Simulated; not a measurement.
# Sc2Fe4, a composed functional: a self-consistent calculation at fixed positions

Program: an electronic-structure code (development build), plane waves with its own PAW datasets. The cell is a known structure type with other elements put in, then strained and with its atoms displaced. It was generated, and needn't be a real material.

## Input

Lengths are in Å, energies in eV and positions fractional. Keys for the starting density, mixing and convergence are left out.

```yaml
crystal:
  lattice:
    - [-0.010965, 3.323186, 3.420116]
    - [3.424176, -0.07431, 3.483462]
    - [3.438104, 3.40046, -0.088238]
  atoms:
    - { symbol: Sc, position: [0.055479, 0.977174, 0.925288] }
    - { symbol: Sc, position: [0.25934, 0.337963, 0.18754] }
    - { symbol: Fe, position: [0.65737, 0.551361, 0.616988] }
    - { symbol: Fe, position: [0.118062, 0.595639, 0.670748] }
    - { symbol: Fe, position: [0.663772, 0.622762, 0.08351] }
    - { symbol: Fe, position: [0.616047, 0.107298, 0.62045] }
kpoints:
  mp_grid: { grid: [5, 5, 5], shift: [0.0, 0.5, 0.5] }
magnetization:
  spin_polarized: false
scf:
  occupations: { method: fermi_dirac, width: 0.1326 }
  lower_state_search: "off"
hamiltonian:
  pseudopotentials: { kind: paw }
  xc: { exchange: rpbe, correlation: lyp }
basis:
  ecutwfc: 420
```

## Result

- Free energy: -22224.1083 eV per cell, -3704.0180 eV per atom (its zero depends on the PAW datasets)
- Energy extrapolated to zero smearing: -22223.8359 eV per cell
- Valence electrons: 86
- k-points at the start of the run: 63
- Spin: not polarised

Electrons near each atom are the smooth valence density's integral over a sphere (radii in Å: Sc 1.40, Fe 1.40). The spheres may overlap, only waves up to 11 Å⁻¹ are summed, and the values aren't ionic charges.

| Atom | Electrons |
|---|---|
| Sc 1 | 9.93 |
| Sc 2 | 9.98 |
| Fe 3 | 16.21 |
| Fe 4 | 16.35 |
| Fe 5 | 16.23 |
| Fe 6 | 16.09 |

Long-wave Fourier components of the smooth valence density, as the integral over the cell of the density times exp(-iG·r), in electrons:

| h k l | d, Å | Re | Im |
|---|---|---|---|
| 0 0 1 | 4.044 | -4.16 | 19.2 |
| 0 1 0 | 4.023 | -18.9 | 6.98 |
| 1 0 0 | 3.925 | -7.19 | 11.6 |
| 1 1 1 | 3.909 | -10.8 | -7.81 |
| 1 1 0 | 3.493 | -3.38 | 2.91 |
| 0 1 1 | 3.437 | -1.50 | 6.30 |
| 1 0 1 | 3.397 | 2.28 | -1.65 |
| 0 1 -1 | 2.490 | 6.49 | 4.31 |
| 1 0 -1 | 2.459 | 9.72 | -6.79 |
| 1 2 1 | 2.441 | 11.7 | -9.94 |
| 1 1 2 | 2.417 | 9.08 | -3.22 |
| 1 -1 0 | 2.415 | 6.70 | -6.71 |
| 2 1 1 | 2.383 | 9.36 | -2.35 |
| 1 1 -1 | 2.128 | 10.5 | -16.6 |

This state isn't known to be the ground state. Spin polarisation was switched off, and a magnetic state may lie much lower.
